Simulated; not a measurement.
# K4As4Rb2In2, a composed functional: a self-consistent calculation at fixed positions

Program: an electronic-structure code (development build), plane waves with its own PAW datasets. The cell is a known structure type with other elements put in, at an estimated volume. It was generated, and needn't be a real material.

## Input

Lengths are in Å, energies in eV and positions fractional. Keys for the starting density, mixing and convergence are left out.

```yaml
crystal:
  lattice:
    - [0.0, 0.0, 7.120937]
    - [7.144148, 0.0, 0.0]
    - [3.572074, 8.002821, -3.560469]
  atoms:
    - { symbol: K, position: [0.82266, 0.41528, 0.64532] }
    - { symbol: K, position: [0.17734, 0.58472, 0.35468] }
    - { symbol: K, position: [0.67734, 0.0606, 0.35468] }
    - { symbol: K, position: [0.32266, 0.9394, 0.64532] }
    - { symbol: As, position: [0.59868, 0.6155, 0.19736] }
    - { symbol: As, position: [0.40132, 0.3845, 0.80264] }
    - { symbol: As, position: [0.90132, 0.81286, 0.80264] }
    - { symbol: As, position: [0.09868, 0.18714, 0.19736] }
    - { symbol: Rb, position: [0.25, 0.0, 0.0] }
    - { symbol: Rb, position: [0.75, 0.0, 0.0] }
    - { symbol: In, position: [0.75, 0.5, 0.0] }
    - { symbol: In, position: [0.25, 0.5, 0.0] }
kpoints:
  mp_grid: { grid: [3, 3, 3], shift: [0.0, 0.0, 0.5] }
magnetization:
  spin_polarized: false
scf:
  occupations: { method: methfessel_paxton, width: 0.1488 }
  lower_state_search: "off"
hamiltonian:
  pseudopotentials: { kind: paw }
  xc: { exchange: { rpbe: 0.45, pbe: 0.55 }, correlation: pbe }
basis:
  ecutwfc: 420
```

## Result

- Free energy: -43341.8356 eV per cell, -3611.8196 eV per atom (its zero depends on the PAW datasets)
- Energy extrapolated to zero smearing: -43341.8358 eV per cell
- Valence electrons: 140
- k-points at the start of the run: 8
- Spin: not polarised

Electrons near each atom are the smooth valence density's integral over a sphere (radii in Å: K 1.40, As 1.40, Rb 1.40, In 1.40). The spheres may overlap, only waves up to 11 Å⁻¹ are summed, and the values aren't ionic charges.

| Atom | Electrons |
|---|---|
| K 1 | 7.81 |
| K 2 | 7.81 |
| K 3 | 7.81 |
| K 4 | 7.81 |
| As 5 | 13.98 |
| As 6 | 13.98 |
| As 7 | 13.98 |
| As 8 | 13.98 |
| Rb 9 | 7.58 |
| Rb 10 | 7.58 |
| In 11 | 11.36 |
| In 12 | 11.36 |

Long-wave Fourier components of the smooth valence density, as its integral over the cell times exp(-iG·r), in electrons:

| h k l | d, Å | Re | Im |
|---|---|---|---|
| 0 0 1 | 8.003 | 38.3 | 0.00 |
| 0 1 0 | 6.524 | -17.0 | 0.00 |
| 0 1 1 | 6.524 | -17.0 | 0.00 |
| 0 1 2 | 4.275 | -5.80 | 0.00 |
| 0 1 -1 | 4.275 | -5.80 | 0.00 |
| 1 1 1 | 4.267 | -25.0 | 0.00 |
| 1 1 -1 | 4.267 | 25.0 | 0.00 |
| 1 -1 0 | 4.267 | 25.0 | 0.00 |
| 1 -1 -2 | 4.267 | -25.0 | 0.00 |
| 0 0 2 | 4.001 | -14.2 | 0.00 |
| 0 2 1 | 3.572 | -35.8 | 0.00 |
| 2 0 -1 | 3.561 | 40.9 | 0.00 |
| 0 2 0 | 3.262 | 25.9 | 0.00 |
| 0 2 2 | 3.262 | 25.9 | 0.00 |

This state isn't known to be the ground state.
